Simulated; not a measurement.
# NbO2Li, a composed functional: a self-consistent calculation at fixed positions

Program: an electronic-structure code (development build), plane waves with its own PAW datasets. The cell is a known structure type with other elements put in, then strained and with its atoms displaced. It was generated, and needn't be a real material.

## Input

Lengths are in Å, energies in eV and positions fractional. Keys for the starting density, mixing and convergence are left out.

```yaml
crystal:
  lattice:
    - [3.02476, 0.003719, 0.037448]
    - [-1.509159, 2.575895, -0.100375]
    - [-1.446311, 0.693754, 5.116936]
  atoms:
    - { symbol: Nb, position: [0.481158, 0.522435, 0.532255] }
    - { symbol: O, position: [0.192162, 0.776716, 0.690433] }
    - { symbol: O, position: [0.772564, 0.267212, 0.264048] }
    - { symbol: Li, position: [0.105586, 0.063925, 0.978843] }
kpoints:
  mp_grid: { grid: [5, 5, 2], shift: [0, 0, 0] }
magnetization:
  spin_polarized: false
scf:
  occupations: { method: fermi_dirac }
hamiltonian:
  pseudopotentials: { kind: paw }
  xc: { preset: r2scan0, exx: 0.102 }
basis:
  ecutwfc: 500
```

## Result

The hybrid ran on the mesh above. Its free energy and density were then corrected to a 7×7×4 mesh, by adding the change that an r2SCAN run showed between the two meshes.

- Free energy: -5907.0767 eV per cell, -1476.7692 eV per atom (its zero depends on the PAW datasets)
- Valence electrons: 28
- k-points at the start of the run: 26
- Spin: not polarised

Electrons near each atom are the smooth valence density's integral over a sphere (radii in Å: Nb 1.40, O 0.95, Li 1.40). The spheres may overlap, only waves up to 11 Å⁻¹ are summed, and the values aren't ionic charges.

| Atom | Electrons |
|---|---|
| Nb 1 | 12.38 |
| O 2 | 6.06 |
| O 3 | 5.74 |
| Li 4 | 3.02 |

Long-wave Fourier components of the smooth valence density, as its integral over the cell times exp(-iG·r), in electrons:

| h k l | d, Å | Re | Im |
|---|---|---|---|
| 0 0 1 | 5.154 | -9.99 | 1.90 |
| 0 0 2 | 2.577 | -0.13 | -3.93 |
| 1 0 0 | 2.571 | -2.27 | -1.47 |
| 0 1 0 | 2.565 | -3.75 | 0.03 |
| 1 -1 -1 | 2.545 | -3.85 | -3.26 |
| 1 -1 0 | 2.508 | -0.46 | -0.92 |
| 1 0 -1 | 2.482 | -1.57 | 0.73 |
| 0 1 1 | 2.397 | -1.01 | -2.22 |
| 0 1 -1 | 2.208 | 12.2 | -2.36 |
| 1 0 1 | 2.154 | 11.4 | 0.33 |
| 1 -1 -2 | 2.107 | 11.0 | 1.58 |
| 1 -1 1 | 2.046 | 0.44 | 0.65 |
| 1 0 -2 | 2.006 | -1.16 | -3.23 |
| 0 1 2 | 1.919 | 0.87 | 1.85 |

This state isn't known to be the ground state.
